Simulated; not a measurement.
# Al4Li2Pd2, a composed functional: a self-consistent calculation at fixed positions

Program: an electronic-structure code (development build), plane waves with its own PAW datasets. The cell is strained, with displaced atoms. It was generated, and needn't be a real material.

## Input

Lengths are in Å, energies in eV and positions fractional. Keys for the starting density, mixing and convergence are left out.

```yaml
crystal:
  lattice:
    - [-3.025575, 0.00013, 3.028972]
    - [3.028413, -0.001337, 3.03181]
    - [-0.001467, 6.062511, -0.001207]
  atoms:
    - { symbol: Al, position: [0.028407, 0.522244, 0.250785] }
    - { symbol: Al, position: [0.490733, 0.995207, 0.7483] }
    - { symbol: Al, position: [0.013648, 0.486139, 0.738818] }
    - { symbol: Al, position: [0.490861, 0.016556, 0.227678] }
    - { symbol: Li, position: [0.015218, 0.988204, 0.988804] }
    - { symbol: Li, position: [0.521813, 0.456471, 0.511197] }
    - { symbol: Pd, position: [0.995906, 0.954323, 0.537399] }
    - { symbol: Pd, position: [0.509998, 0.470704, 0.989284] }
kpoints:
  mp_grid: { grid: [4, 4, 3], shift: [0.0, 0.5, 0.0] }
magnetization:
  spin_polarized: false
scf:
  occupations: { method: fermi_dirac }
  lower_state_search: "off"
hamiltonian:
  pseudopotentials: { kind: paw }
  xc: { exchange: { rpw86: 0.66, pbe: 0.34 }, correlation: lda }
basis:
  ecutwfc: 420
```

## Result

- Free energy: -16759.1819 eV per cell, -2094.8977 eV per atom (its zero depends on the PAW datasets)
- Energy extrapolated to zero smearing: -16759.1364 eV per cell
- Valence electrons: 54
- k-points at the start of the run: 24
- Spin: not polarised

Electrons near each atom are the smooth valence density's integral over a sphere (radii in Å: Al 1.40, Li 1.40, Pd 1.40). The spheres may overlap, only waves up to 11 Å⁻¹ are summed, and the values aren't ionic charges.

| Atom | Electrons |
|---|---|
| Al 1 | 2.19 |
| Al 2 | 2.40 |
| Al 3 | 2.42 |
| Al 4 | 2.21 |
| Li 5 | 3.18 |
| Li 6 | 3.14 |
| Pd 7 | 17.66 |
| Pd 8 | 17.63 |

Long-wave Fourier components of the smooth valence density, as its integral over the cell times exp(-iG·r), in electrons:

| h k l | d, Å | Re | Im |
|---|---|---|---|
| 0 0 1 | 6.062 | 0.52 | 5.23 |
| 0 1 0 | 4.285 | -0.25 | 0.96 |
| 1 0 0 | 4.281 | 0.02 | 0.83 |
| 0 1 -1 | 3.500 | -20.1 | -7.38 |
| 0 1 1 | 3.498 | -21.3 | -3.20 |
| 1 0 1 | 3.497 | -22.0 | 2.17 |
| 1 0 -1 | 3.497 | -21.5 | -2.18 |
| 0 0 2 | 3.031 | 23.7 | -4.06 |
| 1 1 0 | 3.030 | 24.5 | 5.48 |
| 1 -1 0 | 3.027 | 24.2 | -7.08 |
| 1 1 -1 | 2.711 | 1.44 | -5.51 |
| 1 1 1 | 2.710 | -0.02 | 1.12 |
| 1 -1 1 | 2.709 | 1.22 | 3.83 |
| 1 -1 -1 | 2.708 | -0.40 | -2.85 |

This state isn't known to be the ground state.
